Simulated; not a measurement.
# Co2Si6V2, revPBE: a self-consistent calculation at fixed positions

Program: an electronic-structure code (development build), plane waves with its own PAW datasets. The cell is a known structure type with other elements put in, at an estimated volume. It was generated, and needn't be a real material.

## Input

Lengths are in Å, energies in eV and positions fractional. Keys for the starting density, mixing and convergence are left out.

```yaml
crystal:
  lattice:
    - [3.585175, 0.0, 0.0]
    - [1.792587, -10.348654, 0.0]
    - [0.0, 0.0, -3.514415]
  atoms:
    - { symbol: Co, position: [0.205, 0.59, 0.75] }
    - { symbol: Co, position: [0.795, 0.41, 0.25] }
    - { symbol: Si, position: [0.653, 0.694, 0.75] }
    - { symbol: Si, position: [0.347, 0.306, 0.25] }
    - { symbol: V, position: [0.928, 0.144, 0.75] }
    - { symbol: V, position: [0.072, 0.856, 0.25] }
    - { symbol: Si, position: [0.326, 0.348, 0.75] }
    - { symbol: Si, position: [0.674, 0.652, 0.25] }
    - { symbol: Si, position: [0.525, 0.95, 0.75] }
    - { symbol: Si, position: [0.475, 0.05, 0.25] }
kpoints:
  mp_grid: { grid: [5, 2, 5], shift: [0.0, 0.0, 0.0] }
magnetization:
  spin_polarized: false
scf:
  occupations: { method: fermi_dirac }
  lower_state_search: "off"
hamiltonian:
  pseudopotentials: { kind: paw }
  xc: revpbe
basis:
  ecutwfc: 420
```

## Result

- Free energy: -19904.2601 eV per cell, -1990.4260 eV per atom (its zero depends on the PAW datasets)
- Energy extrapolated to zero smearing: -19904.1006 eV per cell
- Valence electrons: 84
- k-points at the start of the run: 18
- Spin: not polarised

Electrons near each atom are the smooth valence density's integral over a sphere (radii in Å: Co 1.39, Si 1.40, V 1.40). The spheres may overlap, only waves up to 11 Å⁻¹ are summed, and the values aren't ionic charges.

| Atom | Electrons |
|---|---|
| Co 1 | 17.17 |
| Co 2 | 17.17 |
| Si 3 | 5.18 |
| Si 4 | 5.18 |
| V 5 | 12.08 |
| V 6 | 12.08 |
| Si 7 | 4.71 |
| Si 8 | 4.71 |
| Si 9 | 4.19 |
| Si 10 | 4.19 |

Long-wave Fourier components of the smooth valence density, as its integral over the cell times exp(-iG·r), in electrons:

| h k l | d, Å | Re | Im |
|---|---|---|---|
| 0 1 0 | 10.349 | -12.4 | 0.00 |
| 0 2 0 | 5.174 | 6.27 | 0.00 |
| 1 0 0 | 3.533 | 17.7 | 0.00 |
| 1 1 0 | 3.533 | 17.7 | 0.00 |
| 0 3 0 | 3.450 | -5.37 | 0.00 |
| 0 1 1 | 3.328 | -1.49 | 0.00 |
| 0 1 -1 | 3.328 | 1.49 | 0.00 |
| 1 2 0 | 3.181 | -12.9 | 0.00 |
| 1 -1 0 | 3.181 | -12.9 | 0.00 |
| 0 2 1 | 2.907 | 36.7 | 0.00 |
| 0 2 -1 | 2.907 | -36.7 | 0.00 |
| 1 3 0 | 2.710 | 11.3 | 0.00 |
| 1 -2 0 | 2.710 | 11.3 | 0.00 |
| 0 4 0 | 2.587 | -28.6 | 0.00 |

This state isn't known to be the ground state.
